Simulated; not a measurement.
# Ho2Os4, PBE +U: a self-consistent calculation at fixed positions

Program: an electronic-structure code (development build), plane waves with its own PAW datasets. The cell is a known structure type with other elements put in, then strained and with its atoms displaced. It was generated, and needn't be a real material.

## Input

Lengths are in Å, energies in eV and positions fractional. Keys for the starting density, mixing and convergence are left out.

```yaml
crystal:
  lattice:
    - [0.023433, 3.856769, 3.890484]
    - [3.859792, 0.00205, 3.911868]
    - [3.828481, 3.846843, 0.03336]
  atoms:
    - { symbol: Ho, position: [0.011496, 0.970002, 0.990565], spin: 4.0 }
    - { symbol: Ho, position: [0.305759, 0.233395, 0.245066], spin: 4.0 }
    - { symbol: Os, position: [0.641907, 0.635289, 0.594043], spin: 2.0 }
    - { symbol: Os, position: [0.114445, 0.61746, 0.626209], spin: 2.0 }
    - { symbol: Os, position: [0.613316, 0.648747, 0.146809], spin: 2.0 }
    - { symbol: Os, position: [0.628788, 0.092522, 0.628813], spin: 2.0 }
kpoints:
  mp_grid: { grid: [4, 4, 4], shift: [0.0, 0.5, 0.0] }
magnetization:
  spin_polarized: true
scf:
  occupations: { method: fermi_dirac }
hamiltonian:
  pseudopotentials: { kind: paw }
  xc: pbe
  hubbard:
    projectors: all-electron-ortho-atomic
    sites: [{ species: Ho, l: f, u_eff: 3.43 }]
basis:
  ecutwfc: 420
```

## Result

- Free energy: -68176.5168 eV per cell, -11362.7528 eV per atom (its zero depends on the PAW datasets)
- Energy extrapolated to zero smearing: -68176.4107 eV per cell
- Valence electrons: 106
- k-points at the start of the run: 32
- Spin: collinear
- Total spin moment of the cell: about 7.8 μB

Electrons near each atom are the smooth valence density's integral over a sphere (radii in Å: Ho 1.40, Os 1.40). The spheres may overlap, only waves up to 11 Å⁻¹ are summed, and the values aren't ionic charges. The spin moments are the program's own, from other spheres that don't overlap.

| Atom | Electrons | Spin moment, μB |
|---|---|---|
| Ho 1 | 18.88 | 3.98 |
| Ho 2 | 18.90 | 3.98 |
| Os 3 | 14.94 | -0.05 |
| Os 4 | 14.84 | -0.07 |
| Os 5 | 14.93 | -0.05 |
| Os 6 | 14.87 | -0.06 |

Long-wave Fourier components of the smooth valence density, as the integral over the cell of the density times exp(-iG·r), in electrons:

| h k l | d, Å | Re | Im |
|---|---|---|---|
| 1 1 1 | 4.475 | 3.26 | 2.02 |
| 0 1 0 | 4.472 | 3.98 | 7.10 |
| 1 0 0 | 4.439 | -5.26 | 1.40 |
| 0 0 1 | 4.423 | -2.60 | -1.06 |
| 1 1 0 | 3.884 | -5.74 | 5.57 |
| 1 0 1 | 3.851 | 1.31 | 4.72 |
| 0 1 1 | 3.832 | 2.72 | 1.18 |
| 1 2 1 | 2.748 | 24.0 | -1.17 |
| 2 1 1 | 2.739 | 22.9 | -6.25 |
| 0 1 -1 | 2.730 | 24.7 | -0.94 |
| 1 -1 0 | 2.719 | 23.1 | -5.53 |
| 1 1 2 | 2.713 | 24.7 | 3.55 |
| 1 0 -1 | 2.709 | 23.6 | -11.0 |
| 2 2 1 | 2.348 | 18.0 | -12.6 |

This state isn't known to be the ground state. An open f shell has many self-consistent states, and a run often ends in a higher one.
